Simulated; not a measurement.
# O8W2K4, a composed functional: a self-consistent calculation at fixed positions

Program: an electronic-structure code (development build), plane waves with its own PAW datasets. The cell matches entry 2107025 of the Crystallography Open Database, at 1.034 times its volume per atom.

## Input

Lengths are in Å, energies in eV and positions fractional. Keys for the starting density, mixing and convergence are left out.

```yaml
crystal:
  lattice:
    - [0.0, 6.17339, 0.0]
    - [6.264399, -3.086695, 0.0]
    - [3.346412, 0.0, -6.873345]
  atoms:
    - { symbol: O, position: [0.336, 0.672, 0.623] }
    - { symbol: O, position: [0.664, 0.328, 0.377] }
    - { symbol: W, position: [0.1755, 0.351, 0.7725] }
    - { symbol: W, position: [0.8245, 0.649, 0.2275] }
    - { symbol: O, position: [0.084, 0.168, 0.649] }
    - { symbol: O, position: [0.916, 0.832, 0.351] }
    - { symbol: O, position: [0.38, 0.282, 0.926] }
    - { symbol: O, position: [0.098, 0.718, 0.074] }
    - { symbol: O, position: [0.62, 0.718, 0.074] }
    - { symbol: O, position: [0.902, 0.282, 0.926] }
    - { symbol: K, position: [0.846, 0.692, 0.741] }
    - { symbol: K, position: [0.154, 0.308, 0.259] }
    - { symbol: K, position: [0.51, 0.02, 0.765] }
    - { symbol: K, position: [0.49, 0.98, 0.235] }
kpoints:
  mp_grid: { grid: [4, 3, 3], shift: [0.5, 0.0, 0.5] }
magnetization:
  spin_polarized: false
scf:
  occupations: { method: fermi_dirac, width: 0.0247 }
  lower_state_search: "off"
hamiltonian:
  pseudopotentials: { kind: paw }
  xc: { exchange: b88, correlation: vwn5 }
basis:
  ecutwfc: 420
```

## Result

- Free energy: -31895.4610 eV per cell, -2278.2472 eV per atom (its zero depends on the PAW datasets)
- Energy extrapolated to zero smearing: -31895.4610 eV per cell
- Valence electrons: 112
- k-points at the start of the run: 18
- Spin: not polarised

Electrons near each atom are the smooth valence density's integral over a sphere (radii in Å: O 0.95, W 1.40, K 1.40). The spheres may overlap, only waves up to 11 Å⁻¹ are summed, and the values aren't ionic charges.

| Atom | Electrons |
|---|---|
| O 1 | 5.72 |
| O 2 | 5.72 |
| W 3 | 13.82 |
| W 4 | 13.82 |
| O 5 | 5.78 |
| O 6 | 5.78 |
| O 7 | 5.73 |
| O 8 | 5.73 |
| O 9 | 5.73 |
| O 10 | 5.73 |
| K 11 | 7.84 |
| K 12 | 7.84 |
| K 13 | 7.84 |
| K 14 | 7.84 |

Long-wave Fourier components of the smooth valence density, as its integral over the cell times exp(-iG·r), in electrons:

| h k l | d, Å | Re | Im |
|---|---|---|---|
| 0 0 1 | 6.873 | 9.57 | 0.00 |
| 0 1 1 | 5.766 | 13.1 | 0.00 |
| 0 1 0 | 5.632 | -8.06 | 0.00 |
| 1 0 0 | 5.414 | 8.49 | 0.00 |
| 1 -1 0 | 5.414 | 8.49 | 0.00 |
| 1 0 1 | 4.768 | 16.4 | 0.00 |
| 1 -1 -1 | 4.768 | 16.4 | 0.00 |
| 1 0 -1 | 3.875 | -17.0 | 0.00 |
| 1 -1 1 | 3.875 | -17.0 | 0.00 |
| 0 1 2 | 3.754 | 20.6 | 0.00 |
| 0 1 -1 | 3.644 | -17.1 | 0.00 |
| 1 1 1 | 3.442 | -9.69 | 0.00 |
| 1 -2 -1 | 3.442 | -9.69 | 0.00 |
| 0 0 2 | 3.437 | -28.9 | 0.00 |

This state isn't known to be the ground state.
